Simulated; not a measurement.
# Sb4Er2Ni8, a composed functional: a self-consistent calculation at fixed positions

Program: an electronic-structure code (development build), plane waves with its own PAW datasets. The cell is a known structure type with other elements put in, at an estimated volume. It was generated, and needn't be a real material.

## Input

Lengths are in Å, energies in eV and positions fractional. Keys for the starting density, mixing and convergence are left out.

```yaml
crystal:
  lattice:
    - [7.430382, 0.0, 0.0]
    - [0.0, 7.430382, 0.0]
    - [0.0, 0.0, 3.86882]
  atoms:
    - { symbol: Sb, position: [0.216, 0.784, 0.0] }
    - { symbol: Sb, position: [0.716, 0.716, 0.5] }
    - { symbol: Sb, position: [0.784, 0.216, 0.0] }
    - { symbol: Sb, position: [0.284, 0.284, 0.5] }
    - { symbol: Er, position: [0.0, 0.0, 0.5] }
    - { symbol: Er, position: [0.5, 0.5, 0.0] }
    - { symbol: Ni, position: [0.3482, 0.0926, 0.0] }
    - { symbol: Ni, position: [0.4074, 0.8482, 0.5] }
    - { symbol: Ni, position: [0.6518, 0.9074, 0.0] }
    - { symbol: Ni, position: [0.5926, 0.1518, 0.5] }
    - { symbol: Ni, position: [0.8482, 0.4074, 0.5] }
    - { symbol: Ni, position: [0.9074, 0.6518, 0.0] }
    - { symbol: Ni, position: [0.1518, 0.5926, 0.5] }
    - { symbol: Ni, position: [0.0926, 0.3482, 0.0] }
kpoints:
  mp_grid: { grid: [3, 3, 5], shift: [0.5, 0.5, 0.5] }
magnetization:
  spin_polarized: false
scf:
  occupations: { method: fermi_dirac }
  lower_state_search: "off"
hamiltonian:
  pseudopotentials: { kind: paw }
  xc:
    exchange: { pbe: { weight: 1.0, kappa: 0.938, mu: 0.2059 } }
    correlation: pbe
basis:
  ecutwfc: 420
```

## Result

- Free energy: -96731.3174 eV per cell, -6909.3798 eV per atom (its zero depends on the PAW datasets)
- Energy extrapolated to zero smearing: -96730.6384 eV per cell
- Valence electrons: 248
- k-points at the start of the run: 9
- Spin: not polarised

Electrons near each atom are the smooth valence density's integral over a sphere (radii in Å: Sb 1.40, Er 1.40, Ni 1.38). The spheres may overlap, only waves up to 11 Å⁻¹ are summed, and the values aren't ionic charges.

| Atom | Electrons |
|---|---|
| Sb 1 | 13.60 |
| Sb 2 | 13.60 |
| Sb 3 | 13.60 |
| Sb 4 | 13.60 |
| Er 5 | 20.13 |
| Er 6 | 20.13 |
| Ni 7 | 17.91 |
| Ni 8 | 17.91 |
| Ni 9 | 17.91 |
| Ni 10 | 17.91 |
| Ni 11 | 17.91 |
| Ni 12 | 17.91 |
| Ni 13 | 17.91 |
| Ni 14 | 17.91 |

Long-wave Fourier components of the smooth valence density, as its integral over the cell times exp(-iG·r), in electrons:

| h k l | d, Å | Re | Im |
|---|---|---|---|
| 1 1 0 | 5.254 | -23.3 | 0.00 |
| 1 -1 0 | 5.254 | -23.3 | 0.00 |
| 0 2 0 | 3.715 | -1.05 | 0.00 |
| 2 0 0 | 3.715 | -1.05 | 0.00 |
| 0 1 1 | 3.432 | -8.26 | 0.00 |
| 0 1 -1 | 3.432 | -8.26 | 0.00 |
| 1 0 1 | 3.432 | -8.26 | 0.00 |
| 1 0 -1 | 3.432 | -8.26 | 0.00 |
| 1 2 0 | 3.323 | 2.36 | 0.00 |
| 1 -2 0 | 3.323 | -2.36 | 0.00 |
| 2 1 0 | 3.323 | 2.36 | 0.00 |
| 2 -1 0 | 3.323 | -2.36 | 0.00 |
| 1 1 1 | 3.115 | -14.8 | 0.00 |
| 1 1 -1 | 3.115 | -14.8 | 0.00 |

This state isn't known to be the ground state.
